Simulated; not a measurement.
# Mn8Ti4, BLYP: a self-consistent calculation at fixed positions

Program: an electronic-structure code (development build), plane waves with its own PAW datasets. The cell is a slab in vacuum. It was generated, and needn't be a real material.

## Input

Lengths are in Å, energies in eV and positions fractional. Keys for the starting density, mixing and convergence are left out.

```yaml
crystal:
  lattice:
    - [9.562141, 0.0, 0.0]
    - [-1.303922, -4.793972, 0.0]
    - [0.0, 0.0, 20.19939869]
  atoms:
    - { symbol: Mn, position: [0.837532, 0.356083, 0.57285377] }
    - { symbol: Mn, position: [0.435304, 0.143989, 0.47689312] }
    - { symbol: Mn, position: [0.048856, 0.14524, 0.5791954] }
    - { symbol: Mn, position: [0.573927, 0.980402, 0.55326129] }
    - { symbol: Mn, position: [0.154528, 0.021337, 0.49198365] }
    - { symbol: Mn, position: [0.607089, 0.489112, 0.55506783] }
    - { symbol: Mn, position: [0.042731, 0.70053, 0.57385933] }
    - { symbol: Mn, position: [0.703357, 0.273903, 0.44975177] }
    - { symbol: Ti, position: [0.99803, 0.391993, 0.45397352] }
    - { symbol: Ti, position: [0.535536, 0.684647, 0.42080461] }
    - { symbol: Ti, position: [0.296092, 0.560036, 0.5229088] }
    - { symbol: Ti, position: [0.832455, 0.83717, 0.4831303] }
kpoints:
  mp_grid: { grid: [2, 4, 1], shift: [0.0, 0.0, 0.0] }
magnetization:
  spin_polarized: false
scf:
  occupations: { method: fermi_dirac }
  lower_state_search: "off"
hamiltonian:
  pseudopotentials: { kind: paw }
  xc: blyp
efield:
  axis: 3
  dipole_correction: true
  amplitude: 0.18
basis:
  ecutwfc: 420
```

## Result

- Free energy: -41259.4005 eV per cell, -3438.2834 eV per atom (its zero depends on the PAW datasets)
- Energy extrapolated to zero smearing: -41258.9223 eV per cell
- Valence electrons: 168
- k-points at the start of the run: 6
- Spin: not polarised

Electrons near each atom are the smooth valence density's integral over a sphere (radii in Å: Mn 1.40, Ti 1.40). The spheres may overlap, only waves up to 11 Å⁻¹ are summed, and the values aren't ionic charges.

| Atom | Electrons |
|---|---|
| Mn 1 | 14.48 |
| Mn 2 | 14.48 |
| Mn 3 | 14.67 |
| Mn 4 | 14.43 |
| Mn 5 | 14.62 |
| Mn 6 | 14.41 |
| Mn 7 | 14.74 |
| Mn 8 | 14.36 |
| Ti 9 | 10.67 |
| Ti 10 | 10.55 |
| Ti 11 | 10.59 |
| Ti 12 | 10.66 |

Long-wave Fourier components of the smooth valence density, as its integral over the cell times exp(-iG·r), in electrons:

| h k l | d, Å | Re | Im |
|---|---|---|---|
| 0 0 1 | 20.199 | -157 | 14.1 |
| 0 0 2 | 10.100 | 125 | -24.2 |
| 1 0 0 | 9.227 | 4.39 | 17.3 |
| 1 0 1 | 8.393 | -3.12 | -3.49 |
| 1 0 -1 | 8.393 | -2.91 | -26.7 |
| 1 0 2 | 6.812 | -0.40 | -10.0 |
| 1 0 -2 | 6.812 | -0.80 | 28.0 |
| 0 0 3 | 6.733 | -82.8 | 27.6 |
| 1 0 3 | 5.439 | 4.84 | 19.3 |
| 1 0 -3 | 5.439 | 5.27 | -19.9 |
| 0 0 4 | 5.050 | 38.4 | -23.5 |
| 1 -1 0 | 4.801 | -9.76 | -10.8 |
| 0 1 0 | 4.794 | -0.31 | -17.4 |
| 1 -1 1 | 4.671 | 11.2 | 8.93 |

This state isn't known to be the ground state.
